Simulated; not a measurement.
# O2Mn2, PBEsol: a self-consistent calculation at fixed positions

Program: an electronic-structure code (development build), plane waves with its own PAW datasets. The cell is a known structure type with other elements put in, at an estimated volume. It was generated, and needn't be a real material.

## Input

Lengths are in Å, energies in eV and positions fractional. Keys for the starting density, mixing and convergence are left out.

```yaml
crystal:
  lattice:
    - [0.0, 2.128993, 2.128993]
    - [4.257986, 0.0, 4.257986]
    - [2.128993, 2.128993, 0.0]
  atoms:
    - { symbol: O, position: [0.0, 0.0, 0.0] }
    - { symbol: Mn, position: [0.5, 0.25, 0.5], spin: 2.85, spin_axis: [0.23531, 0.57234, -0.78553] }
    - { symbol: O, position: [0.0, 0.5, 0.0] }
    - { symbol: Mn, position: [0.5, 0.75, 0.5], spin: 2.85, spin_axis: [-0.9669, 0.21986, -0.12945] }
kpoints:
  mp_grid: { grid: [7, 4, 7], shift: [0.5, 0.0, 0.5] }
magnetization:
  noncollinear: true
  spin_orbit: false
scf:
  occupations: { method: fermi_dirac }
hamiltonian:
  pseudopotentials: { kind: paw }
  xc: pbesol
basis:
  ecutwfc: 420
```

## Result

The moments were held by a constraint that the input above leaves out: spin_locking {"lock_directions": true}.

- Free energy: -8858.6514 eV per cell, -2214.6628 eV per atom (its zero depends on the PAW datasets)
- Energy extrapolated to zero smearing: -8858.6173 eV per cell
- Valence electrons: 42
- k-points at the start of the run: 60
- Spin: spinor wavefunctions
- Total spin moment of the cell: about (-3.3, 3.6, -4.1) μB

Electrons near each atom are the smooth valence density's integral over a sphere (radii in Å: O 0.95, Mn 1.40). The spheres may overlap, only waves up to 11 Å⁻¹ are summed, and the values aren't ionic charges. The spin moments are the program's own, under a smooth weight round each atom that overlaps its neighbours', so an atom can show some of a neighbour's spin and they needn't add up to the total.

| Atom | Electrons | Spin moment (x, y, z), μB |
|---|---|---|
| O 1 | 5.72 | -0.30, 0.33, -0.38 |
| Mn 2 | 14.60 | 0.88, 2.22, -3.05 |
| O 3 | 5.72 | -0.30, 0.33, -0.38 |
| Mn 4 | 14.60 | -3.74, 0.87, -0.52 |

Long-wave Fourier components of the smooth valence density, as its integral over the cell times exp(-iG·r), in electrons:

| h k l | d, Å | Re | Im |
|---|---|---|---|
| 0 0 1 | 2.458 | -10.5 | 0.00 |
| 0 2 0 | 2.458 | -10.5 | 0.00 |
| 1 0 0 | 2.458 | -10.5 | 0.00 |
| 1 2 1 | 2.458 | -10.5 | 0.00 |
| 0 2 1 | 2.129 | 22.7 | 0.00 |
| 1 0 1 | 2.129 | 22.7 | 0.00 |
| 1 2 0 | 2.129 | 22.7 | 0.00 |
| 0 2 -1 | 1.505 | 14.2 | 0.00 |
| 1 0 -1 | 1.505 | 14.2 | 0.00 |
| 1 2 2 | 1.505 | 14.2 | 0.00 |
| 1 4 1 | 1.505 | 14.2 | 0.00 |
| 1 -2 0 | 1.505 | 14.2 | 0.00 |
| 2 2 1 | 1.505 | 14.2 | 0.00 |
| 0 2 2 | 1.284 | -5.63 | 0.00 |
